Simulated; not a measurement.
# Rb4In6, a composed functional: a self-consistent calculation at fixed positions

Program: an electronic-structure code (development build), plane waves with its own PAW datasets. The cell is a known structure type with other elements put in, at an estimated volume. It was generated, and needn't be a real material.

## Input

Lengths are in Å, energies in eV and positions fractional. Keys for the starting density, mixing and convergence are left out.

```yaml
crystal:
  lattice:
    - [3.919432, 5.577672, 0.0]
    - [3.919432, -5.577672, 0.0]
    - [0.0, 0.0, -8.099997]
  atoms:
    - { symbol: Rb, position: [0.5735, 0.4265, 0.3256] }
    - { symbol: Rb, position: [0.4265, 0.5735, 0.8256] }
    - { symbol: Rb, position: [0.0987, 0.9013, 0.0452] }
    - { symbol: Rb, position: [0.9013, 0.0987, 0.5452] }
    - { symbol: In, position: [0.7895, 0.2105, 0.0] }
    - { symbol: In, position: [0.2105, 0.7895, 0.5] }
    - { symbol: In, position: [0.0644, 0.397, 0.1651] }
    - { symbol: In, position: [0.9356, 0.603, 0.6651] }
    - { symbol: In, position: [0.603, 0.9356, 0.1651] }
    - { symbol: In, position: [0.397, 0.0644, 0.6651] }
kpoints:
  mp_grid: { grid: [3, 3, 3], shift: [0.0, 0.0, 0.0] }
magnetization:
  spin_polarized: false
scf:
  occupations: { method: fermi_dirac }
  lower_state_search: "off"
hamiltonian:
  pseudopotentials: { kind: paw }
  xc: { exchange: { b88: 0.84, rpw86: 0.16 }, correlation: lyp }
basis:
  ecutwfc: 420
```

## Result

- Free energy: -46838.4003 eV per cell, -4683.8400 eV per atom (its zero depends on the PAW datasets)
- Energy extrapolated to zero smearing: -46838.3060 eV per cell
- Valence electrons: 114
- k-points at the start of the run: 8
- Spin: not polarised

Electrons near each atom are the smooth valence density's integral over a sphere (radii in Å: Rb 1.40, In 1.40). The spheres may overlap, only waves up to 11 Å⁻¹ are summed, and the values aren't ionic charges.

| Atom | Electrons |
|---|---|
| Rb 1 | 7.48 |
| Rb 2 | 7.48 |
| Rb 3 | 7.50 |
| Rb 4 | 7.50 |
| In 5 | 11.94 |
| In 6 | 11.94 |
| In 7 | 11.68 |
| In 8 | 11.68 |
| In 9 | 11.68 |
| In 10 | 11.68 |

Long-wave Fourier components of the smooth valence density, as its integral over the cell times exp(-iG·r), in electrons:

| h k l | d, Å | Re | Im |
|---|---|---|---|
| 0 1 0 | 6.414 | 7.15 | 0.00 |
| 1 0 0 | 6.414 | 7.15 | 0.00 |
| 1 -1 0 | 5.578 | -28.1 | 0.00 |
| 0 1 1 | 5.028 | -6.74 | -12.7 |
| 0 1 -1 | 5.028 | 6.74 | -12.7 |
| 1 0 1 | 5.028 | 6.74 | 12.7 |
| 1 0 -1 | 5.028 | -6.74 | 12.7 |
| 1 -1 1 | 4.594 | 18.2 | 20.7 |
| 1 -1 -1 | 4.594 | -18.2 | 20.7 |
| 0 0 2 | 4.050 | 3.55 | -29.9 |
| 1 1 0 | 3.919 | 4.69 | 0.00 |
| 0 1 2 | 3.424 | 14.9 | -13.0 |
| 0 1 -2 | 3.424 | 14.9 | 13.0 |
| 1 0 2 | 3.424 | 14.9 | -13.0 |

This state isn't known to be the ground state.
